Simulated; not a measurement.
# NiO2Mn2, PBE +U: a self-consistent calculation at fixed positions

Program: an electronic-structure code (development build), plane waves with its own PAW datasets. The cell is a known structure type with other elements put in, then strained and with its atoms displaced. It was generated, and needn't be a real material.

## Input

Lengths are in Å, energies in eV and positions fractional. Keys for the starting density, mixing and convergence are left out.

```yaml
crystal:
  lattice:
    - [-0.061073, 2.646838, 0.048711]
    - [4.055417, -0.092486, -0.043866]
    - [2.044828, 1.197037, -4.521175]
  atoms:
    - { symbol: Ni, position: [0.974118, 0.999665, 0.005009], spin: 2, spin_axis: [0.32212, 0.60794, -0.7257] }
    - { symbol: O, position: [0.409061, 0.877628, 0.281595] }
    - { symbol: O, position: [0.626016, 0.123364, 0.719864] }
    - { symbol: Mn, position: [0.342184, 0.331101, 0.294438], spin: 4.5, spin_axis: [-0.40391, 0.25998, 0.87708] }
    - { symbol: Mn, position: [0.680498, 0.658349, 0.688727], spin: 4.5, spin_axis: [0.32212, 0.60794, -0.7257] }
kpoints:
  mp_grid: { grid: [7, 5, 4], shift: [0.5, 0.0, 0.5] }
magnetization:
  noncollinear: true
  spin_orbit: false
scf:
  occupations: { method: fermi_dirac }
hamiltonian:
  pseudopotentials: { kind: paw }
  xc: pbe
  hubbard:
    projectors: all-electron-ortho-atomic
    sites:
      - { species: Mn, l: d, u_eff: 5.98 }
      - { species: Ni, l: d, u_eff: 3.42 }
basis:
  ecutwfc: 420
```

## Result

- Free energy: -14763.9635 eV per cell, -2952.7927 eV per atom (its zero depends on the PAW datasets)
- Energy extrapolated to zero smearing: -14763.9509 eV per cell
- Valence electrons: 60
- k-points at the start of the run: 140
- Spin: spinor wavefunctions
- Total spin moment of the cell: about (-1.1, 7.7, 2.1) μB

Electrons near each atom are the smooth valence density's integral over a sphere (radii in Å: Ni 1.38, O 0.95, Mn 1.40). The spheres may overlap, only waves up to 11 Å⁻¹ are summed, and the values aren't ionic charges. The spin moments are the program's own, under a smooth weight round each atom that overlaps its neighbours', so an atom can show some of a neighbour's spin and they needn't add up to the total.

| Atom | Electrons | Spin moment (x, y, z), μB |
|---|---|---|
| Ni 1 | 19.32 | 0.10, -0.70, -0.19 |
| O 2 | 5.93 | -0.05, 0.33, 0.09 |
| O 3 | 5.86 | -0.04, 0.28, 0.07 |
| Mn 4 | 14.59 | -0.54, 3.88, 1.05 |
| Mn 5 | 14.51 | -0.53, 3.91, 1.04 |

Eigenvalues of the Hubbard occupation matrices (spin and orbital together):

- Ni 1 3d: 0.23 0.78 0.88 0.95 0.96 0.96 0.98 0.98 0.98 0.99
- Mn 4 3d: 0.04 0.06 0.07 0.12 0.18 0.96 0.99 0.99 1.00 1.00
- Mn 5 3d: 0.04 0.05 0.07 0.12 0.17 0.96 0.99 0.99 1.00 1.00

Long-wave Fourier components of the smooth valence density, as its integral over the cell times exp(-iG·r), in electrons:

| h k l | d, Å | Re | Im |
|---|---|---|---|
| 0 0 1 | 4.521 | 5.69 | -0.91 |
| 0 1 1 | 3.725 | 5.42 | -1.75 |
| 0 1 0 | 3.670 | 9.92 | -0.40 |
| 1 0 0 | 2.562 | -2.69 | 3.37 |
| 1 0 1 | 2.514 | -3.47 | 2.27 |
| 0 1 2 | 2.442 | 21.7 | 1.68 |
| 0 1 -1 | 2.395 | 23.1 | 0.05 |
| 1 -1 0 | 2.261 | 21.2 | 0.84 |
| 0 0 2 | 2.260 | -8.19 | -2.09 |
| 1 1 1 | 2.169 | 20.8 | 2.49 |
| 1 -1 -1 | 2.057 | 5.76 | 2.86 |
| 0 2 1 | 2.026 | 31.7 | 1.46 |
| 1 0 -1 | 2.023 | 30.3 | -0.31 |
| 1 -1 1 | 1.990 | 7.67 | 1.40 |

This state isn't known to be the ground state.
